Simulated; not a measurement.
# PLiS4Cd, r2SCAN: a self-consistent calculation at fixed positions

Program: an electronic-structure code (development build), plane waves with its own PAW datasets. The cell is a known structure type with other elements put in, at an estimated volume. It was generated, and needn't be a real material.

## Input

Lengths are in Å, energies in eV and positions fractional. Keys for the starting density, mixing and convergence are left out.

```yaml
crystal:
  lattice:
    - [0.0, 5.869871, 0.0]
    - [5.869871, 0.0, 0.0]
    - [2.934935, 2.934935, -4.559431]
  atoms:
    - { symbol: P, position: [0.75, 0.25, 0.5] }
    - { symbol: Li, position: [0.5, 0.5, 0.0] }
    - { symbol: S, position: [0.412, 0.9223, 0.7304] }
    - { symbol: S, position: [0.0777, 0.1424, 0.2696] }
    - { symbol: S, position: [0.8576, 0.3473, 0.7304] }
    - { symbol: S, position: [0.6527, 0.588, 0.2696] }
    - { symbol: Cd, position: [0.0, 0.0, 0.0] }
kpoints:
  mp_grid: { grid: [4, 4, 4], shift: [0.0, 0.0, 0.0] }
magnetization:
  spin_polarized: false
scf:
  occupations: { method: fermi_dirac, width: 0.0109 }
  lower_state_search: "off"
hamiltonian:
  pseudopotentials: { kind: paw }
  xc: r2scan
basis:
  ecutwfc: 500
```

## Result

- Free energy: -12860.5701 eV per cell, -1837.2243 eV per atom (its zero depends on the PAW datasets)
- Energy extrapolated to zero smearing: -12860.5701 eV per cell
- Valence electrons: 52
- k-points at the start of the run: 14
- Spin: not polarised

Electrons near each atom are the smooth valence density's integral over a sphere (radii in Å: P 1.39, Li 1.40, S 1.32, Cd 1.40). The spheres may overlap, only waves up to 11 Å⁻¹ are summed, and the values aren't ionic charges.

| Atom | Electrons |
|---|---|
| P 1 | 5.31 |
| Li 2 | 2.77 |
| S 3 | 5.49 |
| S 4 | 5.49 |
| S 5 | 5.49 |
| S 6 | 5.49 |
| Cd 7 | 19.01 |

Long-wave Fourier components of the smooth valence density, as the integral over the cell of the density times exp(-iG·r), in electrons:

| h k l | d, Å | Re | Im |
|---|---|---|---|
| 0 1 0 | 4.936 | 14.9 | -5.87 |
| 0 1 1 | 4.936 | 14.9 | 5.87 |
| 1 0 0 | 4.936 | 14.9 | 5.87 |
| 1 0 1 | 4.936 | 14.9 | -5.87 |
| 0 0 1 | 4.559 | 13.5 | 0.00 |
| 1 1 1 | 4.151 | 14.8 | 0.00 |
| 1 -1 0 | 4.151 | 14.8 | 0.00 |
| 1 1 0 | 3.069 | 17.2 | -10.4 |
| 1 1 2 | 3.069 | 17.2 | 10.4 |
| 1 -1 1 | 3.069 | 17.2 | -10.4 |
| 1 -1 -1 | 3.069 | 17.2 | 10.4 |
| 0 2 1 | 2.935 | 7.36 | 0.00 |
| 2 0 1 | 2.935 | 7.36 | 0.00 |
| 0 1 -1 | 2.699 | 10.5 | 0.04 |

This state isn't known to be the ground state.
